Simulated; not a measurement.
# Pt3Bi8, LDA: a self-consistent calculation at fixed positions

Program: an electronic-structure code (development build), plane waves with its own PAW datasets. The cell is a crystal's, with a point defect. It was generated, and needn't be a real material.

## Input

Lengths are in Å, energies in eV and positions fractional. Keys for the starting density, mixing and convergence are left out.

```yaml
crystal:
  lattice:
    - [6.736082, -0.033632, 0.004882]
    - [-0.033632, 6.73307, -0.020244]
    - [0.004882, -0.020244, 6.800622]
  atoms:
    - { symbol: Pt, position: [0.005493, 0.002526, 0.981296] }
    - { symbol: Pt, position: [0.514084, 0.993985, 0.495994] }
    - { symbol: Pt, position: [0.006003, 0.482475, 0.515957] }
    - { symbol: Bi, position: [0.341447, 0.371778, 0.388786] }
    - { symbol: Bi, position: [0.133802, 0.636544, 0.856963] }
    - { symbol: Bi, position: [0.875184, 0.141935, 0.609623] }
    - { symbol: Bi, position: [0.615028, 0.866267, 0.119126] }
    - { symbol: Bi, position: [0.657385, 0.630339, 0.63114] }
    - { symbol: Bi, position: [0.873523, 0.364347, 0.10698] }
    - { symbol: Bi, position: [0.127394, 0.871873, 0.39797] }
    - { symbol: Bi, position: [0.369647, 0.1426, 0.879234] }
kpoints:
  mp_grid: { grid: [3, 3, 3], shift: [0.5, 0.0, 0.5] }
magnetization:
  spin_polarized: false
scf:
  occupations: { method: fermi_dirac }
  lower_state_search: "off"
hamiltonian:
  pseudopotentials: { kind: paw }
  xc: lda
basis:
  ecutwfc: 420
```

## Result

- Free energy: -133422.1042 eV per cell, -12129.2822 eV per atom (its zero depends on the PAW datasets)
- Energy extrapolated to zero smearing: -133422.0050 eV per cell
- Valence electrons: 174
- k-points at the start of the run: 14
- Spin: not polarised

Electrons near each atom are the smooth valence density's integral over a sphere (radii in Å: Pt 1.40, Bi 1.40). The spheres may overlap, only waves up to 11 Å⁻¹ are summed, and the values aren't ionic charges.

| Atom | Electrons |
|---|---|
| Pt 1 | 17.00 |
| Pt 2 | 16.99 |
| Pt 3 | 17.28 |
| Bi 4 | 12.88 |
| Bi 5 | 12.87 |
| Bi 6 | 13.00 |
| Bi 7 | 12.80 |
| Bi 8 | 12.84 |
| Bi 9 | 12.80 |
| Bi 10 | 12.86 |
| Bi 11 | 12.82 |

Long-wave Fourier components of the smooth valence density, as its integral over the cell times exp(-iG·r), in electrons:

| h k l | d, Å | Re | Im |
|---|---|---|---|
| 0 0 1 | 6.801 | -18.2 | 6.94 |
| 1 0 0 | 6.736 | 19.4 | -1.23 |
| 0 1 0 | 6.733 | 15.3 | -2.46 |
| 0 1 -1 | 4.799 | 14.9 | 2.49 |
| 1 0 1 | 4.789 | 9.70 | 5.22 |
| 1 -1 0 | 4.786 | -14.7 | 4.47 |
| 1 0 -1 | 4.782 | 10.5 | -4.26 |
| 0 1 1 | 4.770 | 13.2 | -2.18 |
| 1 1 0 | 4.738 | -17.4 | -2.70 |
| 1 -1 1 | 3.924 | 17.3 | -2.88 |
| 1 -1 -1 | 3.904 | 9.28 | -3.83 |
| 1 1 -1 | 3.893 | 15.1 | -3.41 |
| 1 1 1 | 3.882 | 13.1 | -1.29 |
| 0 0 2 | 3.400 | 41.9 | 0.74 |

This state isn't known to be the ground state.
